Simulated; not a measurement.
# Pt3TiTb, LDA: a self-consistent calculation at fixed positions

Program: an electronic-structure code (development build), plane waves with its own PAW datasets. The cell is a known structure type with other elements put in, at an estimated volume. It was generated, and needn't be a real material.

## Input

Lengths are in Å, energies in eV and positions fractional. Keys for the starting density, mixing and convergence are left out.

```yaml
crystal:
  lattice:
    - [4.136366, 0.0, 0.0]
    - [0.0, 4.136366, 0.0]
    - [0.0, 0.0, 5.240087]
  atoms:
    - { symbol: Pt, position: [0.0, 0.5, 0.5] }
    - { symbol: Pt, position: [0.5, 0.0, 0.5] }
    - { symbol: Ti, position: [0.5, 0.5, 0.665] }
    - { symbol: Tb, position: [0.0, 0.0, 0.0] }
    - { symbol: Pt, position: [0.5, 0.5, 0.1076] }
kpoints:
  mp_grid: { grid: [4, 4, 4], shift: [0.5, 0.5, 0.0] }
magnetization:
  spin_polarized: false
scf:
  occupations: { method: gaussian, width: 0.0687 }
  lower_state_search: "off"
hamiltonian:
  pseudopotentials: { kind: paw }
  xc: lda
basis:
  ecutwfc: 420
```

## Result

- Free energy: -48916.0960 eV per cell, -9783.2192 eV per atom (its zero depends on the PAW datasets)
- Energy extrapolated to zero smearing: -48916.0157 eV per cell
- Valence electrons: 85
- k-points at the start of the run: 9
- Spin: not polarised

Electrons near each atom are the smooth valence density's integral over a sphere (radii in Å: Pt 1.40, Ti 1.40, Tb 1.40). The spheres may overlap, only waves up to 11 Å⁻¹ are summed, and the values aren't ionic charges.

| Atom | Electrons |
|---|---|
| Pt 1 | 17.28 |
| Pt 2 | 17.28 |
| Ti 3 | 12.56 |
| Tb 4 | 16.87 |
| Pt 5 | 17.16 |

Long-wave Fourier components of the smooth valence density, as its integral over the cell times exp(-iG·r), in electrons:

| h k l | d, Å | Re | Im |
|---|---|---|---|
| 0 0 1 | 5.240 | -7.70 | -0.80 |
| 0 1 0 | 4.136 | -8.45 | 0.00 |
| 1 0 0 | 4.136 | -8.45 | 0.00 |
| 0 1 1 | 3.247 | 7.15 | 0.53 |
| 0 1 -1 | 3.247 | 7.15 | -0.53 |
| 1 0 1 | 3.247 | 7.15 | 0.53 |
| 1 0 -1 | 3.247 | 7.15 | -0.53 |
| 1 1 0 | 2.925 | 7.97 | 0.00 |
| 1 -1 0 | 2.925 | 7.97 | 0.00 |
| 0 0 2 | 2.620 | 28.2 | -15.1 |
| 1 1 1 | 2.554 | 32.3 | -0.26 |
| 1 1 -1 | 2.554 | 32.3 | 0.26 |
| 1 -1 1 | 2.554 | 32.3 | -0.26 |
| 1 -1 -1 | 2.554 | 32.3 | 0.26 |

This state isn't known to be the ground state.
